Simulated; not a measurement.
# Th2Co2, PBE: a self-consistent calculation at fixed positions

Program: an electronic-structure code (development build), plane waves with its own PAW datasets. The cell matches entry 2310287 of the Crystallography Open Database, at 1.044 times its volume per atom.

## Input

Lengths are in Å, energies in eV and positions fractional. Keys for the starting density, mixing and convergence are left out.

```yaml
crystal:
  lattice:
    - [3.794218, 0.0, 0.0]
    - [1.897109, -5.518862, 0.0]
    - [0.0, 0.0, -4.220307]
  atoms:
    - { symbol: Th, position: [0.136, 0.728, 0.75] }
    - { symbol: Th, position: [0.864, 0.272, 0.25] }
    - { symbol: Co, position: [0.416, 0.168, 0.75] }
    - { symbol: Co, position: [0.584, 0.832, 0.25] }
kpoints:
  mp_grid: { grid: [5, 3, 4], shift: [0.0, 0.0, 0.0] }
magnetization:
  spin_polarized: false
scf:
  occupations: { method: fermi_dirac }
  lower_state_search: "off"
hamiltonian:
  pseudopotentials: { kind: paw }
  xc: pbe
basis:
  ecutwfc: 420
```

## Result

- Free energy: -36720.8553 eV per cell, -9180.2138 eV per atom (its zero depends on the PAW datasets)
- Energy extrapolated to zero smearing: -36720.7884 eV per cell
- Valence electrons: 58
- k-points at the start of the run: 24
- Spin: not polarised

Electrons near each atom are the smooth valence density's integral over a sphere (radii in Å: Th 1.40, Co 1.39). The spheres may overlap, only waves up to 11 Å⁻¹ are summed, and the values aren't ionic charges.

| Atom | Electrons |
|---|---|
| Th 1 | 8.60 |
| Th 2 | 8.60 |
| Co 3 | 16.71 |
| Co 4 | 16.71 |

Long-wave Fourier components of the smooth valence density, as its integral over the cell times exp(-iG·r), in electrons:

| h k l | d, Å | Re | Im |
|---|---|---|---|
| 0 1 0 | 5.519 | 13.0 | 0.00 |
| 1 0 0 | 3.588 | -16.8 | 0.00 |
| 1 1 0 | 3.588 | -16.8 | 0.00 |
| 0 1 1 | 3.352 | 13.9 | 0.00 |
| 0 1 -1 | 3.352 | -13.9 | 0.00 |
| 0 2 0 | 2.759 | -18.7 | 0.00 |
| 1 0 1 | 2.734 | 16.8 | 0.00 |
| 1 0 -1 | 2.734 | -16.8 | 0.00 |
| 1 1 1 | 2.734 | -16.8 | 0.00 |
| 1 1 -1 | 2.734 | 16.8 | 0.00 |
| 1 2 0 | 2.641 | -4.38 | 0.00 |
| 1 -1 0 | 2.641 | -4.38 | 0.00 |
| 0 2 1 | 2.310 | 19.3 | 0.00 |
| 0 2 -1 | 2.310 | -19.3 | 0.00 |

This state isn't known to be the ground state.
